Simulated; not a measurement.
# Ti2In2Au4, r2SCAN: a self-consistent calculation at fixed positions

Program: an electronic-structure code (development build), plane waves with its own PAW datasets. The cell is strained, with displaced atoms. It was generated, and needn't be a real material.

## Input

Lengths are in Å, energies in eV and positions fractional. Keys for the starting density, mixing and convergence are left out.

```yaml
crystal:
  lattice:
    - [-3.288137, 0.001985, 3.292366]
    - [3.287885, 0.000265, 3.292114]
    - [-0.001721, 6.583003, 0.00225]
  atoms:
    - { symbol: Ti, position: [0.992318, 0.04095, 0.502779] }
    - { symbol: Ti, position: [0.49009, 0.501147, 0.020298] }
    - { symbol: In, position: [0.988618, 0.972731, 0.02101] }
    - { symbol: In, position: [0.492961, 0.475427, 0.500746] }
    - { symbol: Au, position: [0.015339, 0.54264, 0.233683] }
    - { symbol: Au, position: [0.529306, 0.973489, 0.765236] }
    - { symbol: Au, position: [0.062962, 0.525558, 0.753481] }
    - { symbol: Au, position: [0.501645, 0.042197, 0.282067] }
kpoints:
  mp_grid: { grid: [4, 4, 3], shift: [0.0, 0.0, 0.5] }
magnetization:
  spin_polarized: false
scf:
  occupations: { method: cold, width: 0.0704 }
  lower_state_search: "off"
hamiltonian:
  pseudopotentials: { kind: paw }
  xc: r2scan
basis:
  ecutwfc: 500
```

## Result

- Free energy: -68887.9490 eV per cell, -8610.9936 eV per atom (its zero depends on the PAW datasets)
- Energy extrapolated to zero smearing: -68887.9481 eV per cell
- Valence electrons: 126
- k-points at the start of the run: 26
- Spin: not polarised

Electrons near each atom are the smooth valence density's integral over a sphere (radii in Å: Ti 1.40, In 1.40, Au 1.40). The spheres may overlap, only waves up to 11 Å⁻¹ are summed, and the values aren't ionic charges.

| Atom | Electrons |
|---|---|
| Ti 1 | 10.72 |
| Ti 2 | 10.78 |
| In 3 | 11.70 |
| In 4 | 11.71 |
| Au 5 | 18.13 |
| Au 6 | 17.99 |
| Au 7 | 18.03 |
| Au 8 | 18.12 |

Long-wave Fourier components of the smooth valence density, as its integral over the cell times exp(-iG·r), in electrons:

| h k l | d, Å | Re | Im |
|---|---|---|---|
| 0 0 1 | 6.583 | 0.15 | -2.23 |
| 1 0 0 | 4.653 | -1.01 | -4.29 |
| 0 1 0 | 4.653 | -0.34 | 2.87 |
| 1 0 1 | 3.801 | 5.83 | -0.90 |
| 0 1 1 | 3.800 | -6.16 | 6.68 |
| 0 1 -1 | 3.799 | 2.19 | 6.40 |
| 1 0 -1 | 3.798 | 2.55 | 0.95 |
| 1 1 0 | 3.292 | -16.2 | 17.3 |
| 0 0 2 | 3.292 | -17.9 | 0.91 |
| 1 -1 0 | 3.288 | -17.6 | 3.18 |
| 1 1 1 | 2.945 | 0.95 | 0.73 |
| 1 1 -1 | 2.944 | -1.44 | 3.54 |
| 1 -1 1 | 2.942 | -11.6 | -2.24 |
| 1 -1 -1 | 2.941 | 11.6 | 0.77 |

This state isn't known to be the ground state.
